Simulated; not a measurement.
# F6NaMnCs2, a composed functional: a self-consistent calculation at fixed positions

Program: an electronic-structure code (development build), plane waves with its own PAW datasets. The cell is a slab in vacuum. It was generated, and needn't be a real material.

## Input

Lengths are in Å, energies in eV and positions fractional. Keys for the starting density, mixing and convergence are left out.

```yaml
crystal:
  lattice:
    - [5.97454, 0.0, 0.0]
    - [3.050395, -5.402594, 0.0]
    - [0.0, 0.0, 20.87039604]
  atoms:
    - { symbol: F, position: [0.338542, 0.882525, 0.45072924] }
    - { symbol: F, position: [0.908629, 0.321439, 0.45651409] }
    - { symbol: F, position: [0.12054, 0.497567, 0.58866215] }
    - { symbol: F, position: [0.537096, 0.100405, 0.59207893] }
    - { symbol: F, position: [0.535079, 0.50066, 0.59272455] }
    - { symbol: F, position: [0.915028, 0.890465, 0.44540452] }
    - { symbol: Na, position: [0.706297, 0.72236, 0.52205934] }
    - { symbol: Mn, position: [0.04126, 0.031524, 0.40727545], spin: 4.5 }
    - { symbol: Cs, position: [0.362198, 0.401528, 0.46674838] }
    - { symbol: Cs, position: [0.075048, 0.059182, 0.58500446] }
kpoints:
  mp_grid: { grid: [4, 4, 1], shift: [0.0, 0.0, 0.0] }
magnetization:
  spin_polarized: true
scf:
  occupations: { method: gaussian, width: 0.0123 }
hamiltonian:
  pseudopotentials: { kind: paw }
  xc: { exchange: r2scan, correlation: pbe }
efield:
  axis: 3
  dipole_correction: true
basis:
  ecutwfc: 500
```

## Result

- Free energy: -21625.1189 eV per cell, -2162.5119 eV per atom (its zero depends on the PAW datasets)
- Energy extrapolated to zero smearing: -21625.1186 eV per cell
- Valence electrons: 84
- k-points at the start of the run: 10
- Spin: collinear
- Total spin moment of the cell: about 4.0 μB

Electrons near each atom are the smooth valence density's integral over a sphere (radii in Å: F 0.96, Na 1.40, Mn 1.40, Cs 1.40). The spheres may overlap, only waves up to 11 Å⁻¹ are summed, and the values aren't ionic charges. The spin moments are the program's own, from other spheres that don't overlap.

| Atom | Electrons | Spin moment, μB |
|---|---|---|
| F 1 | 6.81 | 0.09 |
| F 2 | 6.77 | 0.07 |
| F 3 | 6.60 | -0.30 |
| F 4 | 6.59 | -0.33 |
| F 5 | 6.56 | -0.39 |
| F 6 | 6.92 | 0.10 |
| Na 7 | 8.17 | 0.00 |
| Mn 8 | 15.84 | 3.25 |
| Cs 9 | 6.71 | 0.00 |
| Cs 10 | 6.71 | 0.00 |

Long-wave Fourier components of the smooth valence density, as its integral over the cell times exp(-iG·r), in electrons:

| h k l | d, Å | Re | Im |
|---|---|---|---|
| 0 0 1 | 20.870 | -74.9 | 0.94 |
| 0 0 2 | 10.435 | 50.8 | -0.15 |
| 0 0 3 | 6.957 | -19.9 | -3.15 |
| 0 1 0 | 5.403 | 11.1 | -1.87 |
| 1 1 0 | 5.254 | 10.5 | -6.27 |
| 0 1 1 | 5.230 | -7.83 | -9.23 |
| 0 1 -1 | 5.230 | -10.4 | 10.6 |
| 0 0 4 | 5.218 | -8.04 | 8.34 |
| 1 0 0 | 5.203 | 11.3 | -3.23 |
| 1 1 1 | 5.095 | -13.3 | -2.19 |
| 1 1 -1 | 5.095 | -2.98 | 14.0 |
| 1 0 1 | 5.048 | -10.8 | -8.38 |
| 1 0 -1 | 5.048 | -8.36 | 12.5 |
| 0 1 2 | 4.798 | 2.15 | 19.1 |

This state isn't known to be the ground state.
